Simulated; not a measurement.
# Fe2C2O6, PBE +U: a self-consistent calculation at fixed positions

Program: an electronic-structure code (development build), plane waves with its own PAW datasets. The cell matches entry 9015534 of the Crystallography Open Database, at 0.999 times its volume per atom.

## Input

Lengths are in Å, energies in eV and positions fractional. Keys for the starting density, mixing and convergence are left out.

```yaml
crystal:
  lattice:
    - [2.3462311, 1.35459607, 5.14164499]
    - [-2.3462311, 1.35459607, 5.14164499]
    - [0.0, -2.70919215, 5.14164499]
  atoms:
    - { symbol: Fe, position: [0.0, 0.0, 0.0], spin: 4.0 }
    - { symbol: Fe, position: [0.5, 0.5, 0.5], spin: -4.0 }
    - { symbol: C, position: [0.25, 0.25, 0.25] }
    - { symbol: C, position: [0.75, 0.75, 0.75] }
    - { symbol: O, position: [0.5245, 0.9755, 0.25] }
    - { symbol: O, position: [0.25, 0.5245, 0.9755] }
    - { symbol: O, position: [0.9755, 0.25, 0.5245] }
    - { symbol: O, position: [0.4755, 0.0245, 0.75] }
    - { symbol: O, position: [0.75, 0.4755, 0.0245] }
    - { symbol: O, position: [0.0245, 0.75, 0.4755] }
kpoints:
  mp_grid: { grid: [5, 5, 5], shift: [0.0, 0.0, 0.0] }
magnetization:
  spin_polarized: true
scf:
  occupations: { method: fermi_dirac }
hamiltonian:
  pseudopotentials: { kind: paw }
  xc: pbe
  hubbard:
    projectors: all-electron-ortho-atomic
    sites: [{ species: Fe, l: d, u_eff: 1.81 }]
basis:
  ecutwfc: 420
```

## Result

- Free energy: -12863.7124 eV per cell, -1286.3712 eV per atom (its zero depends on the PAW datasets)
- Energy extrapolated to zero smearing: -12863.7123 eV per cell
- Valence electrons: 76
- k-points at the start of the run: 63 (the crystal's symmetry wasn't imposed)
- Spin: collinear
- Total spin moment of the cell: about 0.0 μB

Electrons near each atom are the smooth valence density's integral over a sphere (radii in Å: Fe 1.40, C 1.06, O 0.95). The spheres may overlap, only waves up to 11 Å⁻¹ are summed, and the values aren't ionic charges. The spin moments are the program's own, from other spheres that don't overlap.

| Atom | Electrons | Spin moment, μB |
|---|---|---|
| Fe 1 | 15.28 | 3.43 |
| Fe 2 | 15.28 | -3.43 |
| C 3 | 5.94 | 0.00 |
| C 4 | 5.94 | 0.00 |
| O 5 | 5.98 | 0.00 |
| O 6 | 5.98 | 0.00 |
| O 7 | 5.98 | 0.00 |
| O 8 | 5.98 | 0.00 |
| O 9 | 5.98 | 0.00 |
| O 10 | 5.98 | 0.00 |

Long-wave Fourier components of the smooth valence density, as its integral over the cell times exp(-iG·r), in electrons:

| h k l | d, Å | Re | Im |
|---|---|---|---|
| 0 1 0 | 3.930 | 0.03 | 0.00 |
| 0 0 1 | 3.930 | -0.03 | 0.00 |
| 1 0 1 | 3.595 | 13.1 | 0.00 |
| 0 1 1 | 3.595 | 13.0 | 0.00 |
| 1 1 0 | 3.595 | 13.1 | 0.00 |
| 2 1 1 | 2.797 | 31.3 | 0.00 |
| 1 2 1 | 2.797 | 31.3 | 0.00 |
| 1 1 2 | 2.797 | 31.3 | 0.00 |
| 2 2 2 | 2.571 | -6.58 | 0.00 |
| 2 1 2 | 2.457 | -0.17 | 0.00 |
| 2 2 1 | 2.457 | 0.17 | 0.00 |
| 1 -1 0 | 2.346 | 12.9 | 0.00 |
| 0 1 -1 | 2.346 | 12.9 | 0.00 |
| 1 0 -1 | 2.346 | 12.9 | 0.00 |

This state isn't known to be the ground state.
